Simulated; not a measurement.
# La4Ni2F8, PBE +U: a self-consistent calculation at fixed positions

Program: an electronic-structure code (development build), plane waves with its own PAW datasets. The cell is a known structure type with other elements put in, then strained and with its atoms displaced. It was generated, and needn't be a real material.

## Input

Lengths are in Å, energies in eV and positions fractional. Keys for the starting density, mixing and convergence are left out.

```yaml
crystal:
  lattice:
    - [-5.792544, 0.042871, -0.169383]
    - [0.042856, -5.758161, -0.088452]
    - [0.172144, 2.980201, 6.452714]
  atoms:
    - { symbol: La, position: [0.999422, 0.377935, 0.734447] }
    - { symbol: La, position: [0.497348, 0.856933, 0.71382] }
    - { symbol: La, position: [0.497209, 0.137414, 0.275741] }
    - { symbol: La, position: [0.996052, 0.620282, 0.2754] }
    - { symbol: Ni, position: [0.000682, 0.988704, 0.988788], spin: 2.0 }
    - { symbol: Ni, position: [0.488645, 0.472814, 0.990664], spin: -2.0 }
    - { symbol: F, position: [0.759425, 0.755524, 0.997232] }
    - { symbol: F, position: [0.2468, 0.736323, 0.99197] }
    - { symbol: F, position: [0.2533, 0.226983, 0.96506] }
    - { symbol: F, position: [0.755061, 0.259268, 0.025094] }
    - { symbol: F, position: [0.016147, 0.151701, 0.321264] }
    - { symbol: F, position: [0.494489, 0.674538, 0.306487] }
    - { symbol: F, position: [0.497777, 0.352676, 0.677023] }
    - { symbol: F, position: [0.042755, 0.860135, 0.662744] }
kpoints:
  mp_grid: { grid: [3, 4, 3], shift: [0.5, 0.0, 0.0] }
magnetization:
  spin_polarized: true
scf:
  occupations: { method: fermi_dirac }
hamiltonian:
  pseudopotentials: { kind: paw }
  xc: pbe
  hubbard:
    sites: [{ species: Ni, l: d, u_eff: 5.45 }]
    projectors: all-electron-ortho-atomic
basis:
  ecutwfc: 420
```

## Result

- Free energy: -43150.6535 eV per cell, -3082.1895 eV per atom (its zero depends on the PAW datasets)
- Energy extrapolated to zero smearing: -43150.5241 eV per cell
- Valence electrons: 136
- k-points at the start of the run: 19
- Spin: collinear
- Total spin moment of the cell: about 3.9 μB

Electrons near each atom are the smooth valence density's integral over a sphere (radii in Å: La 1.40, Ni 1.38, F 0.96). The spheres may overlap, only waves up to 11 Å⁻¹ are summed, and the values aren't ionic charges. The spin moments are the program's own, from other spheres that don't overlap.

| Atom | Electrons | Spin moment, μB |
|---|---|---|
| La 1 | 8.23 | 0.27 |
| La 2 | 8.23 | 0.33 |
| La 3 | 8.21 | 0.31 |
| La 4 | 8.23 | 0.26 |
| Ni 5 | 17.88 | 0.91 |
| Ni 6 | 17.99 | -0.89 |
| F 7 | 6.74 | 0.02 |
| F 8 | 6.75 | 0.01 |
| F 9 | 6.77 | 0.01 |
| F 10 | 6.75 | 0.02 |
| F 11 | 6.68 | 0.04 |
| F 12 | 6.70 | 0.03 |
| F 13 | 6.70 | 0.03 |
| F 14 | 6.70 | 0.04 |

Long-wave Fourier components of the smooth valence density, as its integral over the cell times exp(-iG·r), in electrons:

| h k l | d, Å | Re | Im |
|---|---|---|---|
| 0 0 1 | 6.398 | 42.4 | 2.37 |
| 1 0 0 | 5.784 | 0.38 | -3.97 |
| 0 1 -1 | 5.312 | -0.95 | -1.70 |
| 0 1 0 | 5.188 | 0.07 | -1.13 |
| 1 0 -1 | 4.424 | -2.91 | 0.03 |
| 1 0 1 | 4.168 | 3.91 | 0.13 |
| 1 -1 0 | 3.939 | 27.0 | -3.86 |
| 1 1 -1 | 3.932 | 26.5 | 2.48 |
| 1 -1 1 | 3.894 | 28.6 | 0.90 |
| 1 1 0 | 3.789 | 28.5 | 1.93 |
| 0 1 -2 | 3.480 | -0.26 | -0.86 |
| 0 1 1 | 3.376 | -0.61 | -1.92 |
| 0 0 2 | 3.199 | 19.2 | 3.65 |
| 1 1 -2 | 3.035 | 21.0 | 9.96 |

This state isn't known to be the ground state.
